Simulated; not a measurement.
# As6Sn2, r2SCAN: a self-consistent calculation at fixed positions

Program: an electronic-structure code (development build), plane waves with its own PAW datasets. The cell is a known structure type with other elements put in, at an estimated volume, with no exact symmetry. It was generated, and needn't be a real material.

## Input

Lengths are in Å, energies in eV and positions fractional. Keys for the starting density, mixing and convergence are left out.

```yaml
crystal:
  lattice:
    - [3.81860868, 2.06161586, 3.58011098]
    - [-4.02698705, 2.20044017, 3.71511146]
    - [0.01603643, -4.17656984, 3.595649]
  atoms:
    - { symbol: As, position: [0.772682, 0.255594, 0.76941] }
    - { symbol: As, position: [0.775153, 0.784983, 0.20724] }
    - { symbol: As, position: [0.223173, 0.807302, 0.78318] }
    - { symbol: As, position: [0.247019, 0.758601, 0.176891] }
    - { symbol: As, position: [0.717329, 0.211926, 0.180184] }
    - { symbol: As, position: [0.200837, 0.210708, 0.785935] }
    - { symbol: Sn, position: [0.282179, 0.230686, 0.26865] }
    - { symbol: Sn, position: [0.813989, 0.71163, 0.698345] }
kpoints:
  mp_grid: { grid: [3, 3, 4], shift: [0.5, 0.5, 0.5] }
magnetization:
  spin_polarized: false
scf:
  occupations: { method: fermi_dirac, width: 0.136 }
  lower_state_search: "off"
hamiltonian:
  pseudopotentials: { kind: paw }
  xc: r2scan
basis:
  ecutwfc: 500
```

## Result

- Free energy: -41262.4143 eV per cell, -5157.8018 eV per atom (its zero depends on the PAW datasets)
- Energy extrapolated to zero smearing: -41262.3347 eV per cell
- Valence electrons: 118
- k-points at the start of the run: 18
- Spin: not polarised

Electrons near each atom are the smooth valence density's integral over a sphere (radii in Å: As 1.40, Sn 1.40). The spheres may overlap, only waves up to 11 Å⁻¹ are summed, and the values aren't ionic charges.

| Atom | Electrons |
|---|---|
| As 1 | 14.27 |
| As 2 | 14.04 |
| As 3 | 14.44 |
| As 4 | 14.22 |
| As 5 | 14.37 |
| As 6 | 14.19 |
| Sn 7 | 12.29 |
| Sn 8 | 12.27 |

Long-wave Fourier components of the smooth valence density, as its integral over the cell times exp(-iG·r), in electrons:

| h k l | d, Å | Re | Im |
|---|---|---|---|
| 0 1 0 | 5.848 | 12.8 | -0.61 |
| 1 0 0 | 5.562 | 9.82 | -0.45 |
| 0 0 1 | 5.420 | 16.9 | 1.77 |
| 0 1 1 | 4.230 | 8.42 | -2.89 |
| 1 0 1 | 4.165 | 3.29 | 10.5 |
| 1 1 0 | 4.151 | 4.73 | 0.83 |
| 1 -1 0 | 3.919 | -4.39 | -12.6 |
| 0 1 -1 | 3.761 | -0.10 | 2.24 |
| 1 0 -1 | 3.649 | -3.39 | -14.6 |
| 1 1 1 | 3.628 | 29.1 | 4.20 |
| 1 -1 1 | 3.197 | -4.41 | -0.73 |
| 1 -1 -1 | 3.155 | -15.9 | 2.80 |
| 1 1 -1 | 3.040 | -4.79 | -3.00 |
| 0 2 0 | 2.924 | -68.4 | -2.31 |

This state isn't known to be the ground state.
